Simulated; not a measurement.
# PbMnO3, PBE: a self-consistent calculation at fixed positions

Program: an electronic-structure code (development build), plane waves with its own PAW datasets. The cell is a known structure type with other elements put in, then strained and with its atoms displaced. It was generated, and needn't be a real material.

## Input

Lengths are in Å, energies in eV and positions fractional. Keys for the starting density, mixing and convergence are left out.

```yaml
crystal:
  lattice:
    - [3.863041, 0.048964, -0.006001]
    - [0.048964, 3.838475, 0.042247]
    - [-0.006148, 0.043282, 3.970785]
  atoms:
    - { symbol: Pb, position: [0.041881, 0.018329, 0.960772] }
    - { symbol: Mn, position: [0.475633, 0.490436, 0.515652] }
    - { symbol: O, position: [0.495376, 0.529061, 0.079301] }
    - { symbol: O, position: [0.533655, 0.990672, 0.565242] }
    - { symbol: O, position: [0.000981, 0.509371, 0.55818] }
kpoints:
  mp_grid: { grid: [5, 5, 5], shift: [0.5, 0.5, 0.5] }
magnetization:
  spin_polarized: false
scf:
  occupations: { method: fermi_dirac }
  lower_state_search: "off"
hamiltonian:
  pseudopotentials: { kind: paw }
  xc: pbe
basis:
  ecutwfc: 420
```

## Result

- Free energy: -17505.8168 eV per cell, -3501.1634 eV per atom (its zero depends on the PAW datasets)
- Energy extrapolated to zero smearing: -17505.7175 eV per cell
- Valence electrons: 47
- k-points at the start of the run: 63
- Spin: not polarised

Electrons near each atom are the smooth valence density's integral over a sphere (radii in Å: Pb 1.40, Mn 1.40, O 0.95). The spheres may overlap, only waves up to 11 Å⁻¹ are summed, and the values aren't ionic charges.

| Atom | Electrons |
|---|---|
| Pb 1 | 11.87 |
| Mn 2 | 15.81 |
| O 3 | 5.66 |
| O 4 | 5.65 |
| O 5 | 5.66 |

Long-wave Fourier components of the smooth valence density, as the integral over the cell of the density times exp(-iG·r), in electrons:

| h k l | d, Å | Re | Im |
|---|---|---|---|
| 0 0 1 | 3.970 | -7.57 | 4.81 |
| 1 0 0 | 3.862 | -7.52 | -3.29 |
| 0 1 0 | 3.837 | -7.39 | -0.25 |
| 0 1 1 | 2.790 | 13.2 | 2.92 |
| 1 0 -1 | 2.773 | 12.0 | -3.67 |
| 1 0 1 | 2.763 | 12.3 | 1.43 |
| 1 1 0 | 2.757 | 11.6 | -0.15 |
| 0 1 -1 | 2.729 | 12.1 | -2.77 |
| 1 -1 0 | 2.688 | 12.0 | 1.69 |
| 1 1 1 | 2.279 | 5.91 | -7.26 |
| 1 1 -1 | 2.251 | 6.28 | -2.49 |
| 1 -1 -1 | 2.244 | 5.89 | 0.62 |
| 1 -1 1 | 2.208 | 6.00 | -3.69 |
| 0 0 2 | 1.985 | 16.8 | -6.11 |

This state isn't known to be the ground state. Spin polarisation was switched off, and a magnetic state may lie much lower.
